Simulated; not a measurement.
# Cd2I4Ga3P3, a composed functional: a self-consistent calculation at fixed positions

Program: an electronic-structure code (development build), plane waves with its own PAW datasets. The cell is a stack of two films. It was generated, and needn't be a real material.

## Input

Lengths are in Å, energies in eV and positions fractional. Keys for the starting density, mixing and convergence are left out.

```yaml
crystal:
  lattice:
    - [4.130786, -0.06628, -0.04823]
    - [-2.007992, -3.444323, 0.037686]
    - [-0.284262, -0.092357, 24.340118]
  atoms:
    - { symbol: Cd, position: [0.239085, 0.103272, 0.583275] }
    - { symbol: Cd, position: [0.917056, 0.447012, 0.273044] }
    - { symbol: I, position: [0.251481, 0.110161, 0.193989] }
    - { symbol: I, position: [0.89725, 0.417166, 0.504619] }
    - { symbol: I, position: [0.607278, 0.811406, 0.350526] }
    - { symbol: I, position: [0.574146, 0.754257, 0.038073] }
    - { symbol: Ga, position: [0.649326, 0.069265, 0.678446] }
    - { symbol: Ga, position: [0.31015, 0.411629, 0.79748] }
    - { symbol: Ga, position: [0.96519, 0.733081, 0.920183] }
    - { symbol: P, position: [0.299106, 0.394567, 0.710222] }
    - { symbol: P, position: [0.993509, 0.739601, 0.830676] }
    - { symbol: P, position: [0.634125, 0.043942, 0.95259] }
kpoints:
  mp_grid: { grid: [5, 5, 1], shift: [0.5, 0.5, 0.5] }
magnetization:
  spin_polarized: false
scf:
  occupations: { method: fermi_dirac }
  lower_state_search: "off"
hamiltonian:
  pseudopotentials: { kind: paw }
  xc:
    exchange: { pbe: { weight: 1.0, kappa: 1.128, mu: 0.1658 } }
    correlation: lda
basis:
  ecutwfc: 420
```

## Result

- Free energy: -60316.9393 eV per cell, -5026.4116 eV per atom (its zero depends on the PAW datasets)
- Energy extrapolated to zero smearing: -60316.9302 eV per cell
- Valence electrons: 162
- k-points at the start of the run: 13
- Spin: not polarised

Electrons near each atom are the smooth valence density's integral over a sphere (radii in Å: Cd 1.40, I 1.40, Ga 1.40, P 1.39). The spheres may overlap, only waves up to 11 Å⁻¹ are summed, and the values aren't ionic charges.

| Atom | Electrons |
|---|---|
| Cd 1 | 18.60 |
| Cd 2 | 18.56 |
| I 3 | 15.13 |
| I 4 | 15.12 |
| I 5 | 15.13 |
| I 6 | 15.22 |
| Ga 7 | 11.97 |
| Ga 8 | 12.31 |
| Ga 9 | 12.25 |
| P 10 | 4.74 |
| P 11 | 4.71 |
| P 12 | 4.69 |

Long-wave Fourier components of the smooth valence density, as its integral over the cell times exp(-iG·r), in electrons:

| h k l | d, Å | Re | Im |
|---|---|---|---|
| 0 0 1 | 24.334 | -9.31 | -1.96 |
| 0 0 2 | 12.167 | -9.63 | -2.53 |
| 0 0 3 | 8.111 | 9.70 | 31.3 |
| 0 0 4 | 6.084 | 18.0 | -18.5 |
| 0 0 5 | 4.867 | 1.08 | 3.44 |
| 0 0 6 | 4.056 | 7.99 | -13.7 |
| 1 0 0 | 3.602 | 3.98 | 0.75 |
| 1 0 -1 | 3.571 | -19.9 | 5.02 |
| 1 0 1 | 3.554 | 6.18 | -5.66 |
| 1 -1 0 | 3.500 | -0.60 | -1.90 |
| 0 0 7 | 3.476 | -20.9 | -5.14 |
| 0 1 0 | 3.476 | 1.14 | -3.95 |
| 1 -1 -1 | 3.476 | 13.8 | -7.11 |
| 1 0 -2 | 3.469 | 19.9 | 0.13 |

This state isn't known to be the ground state.
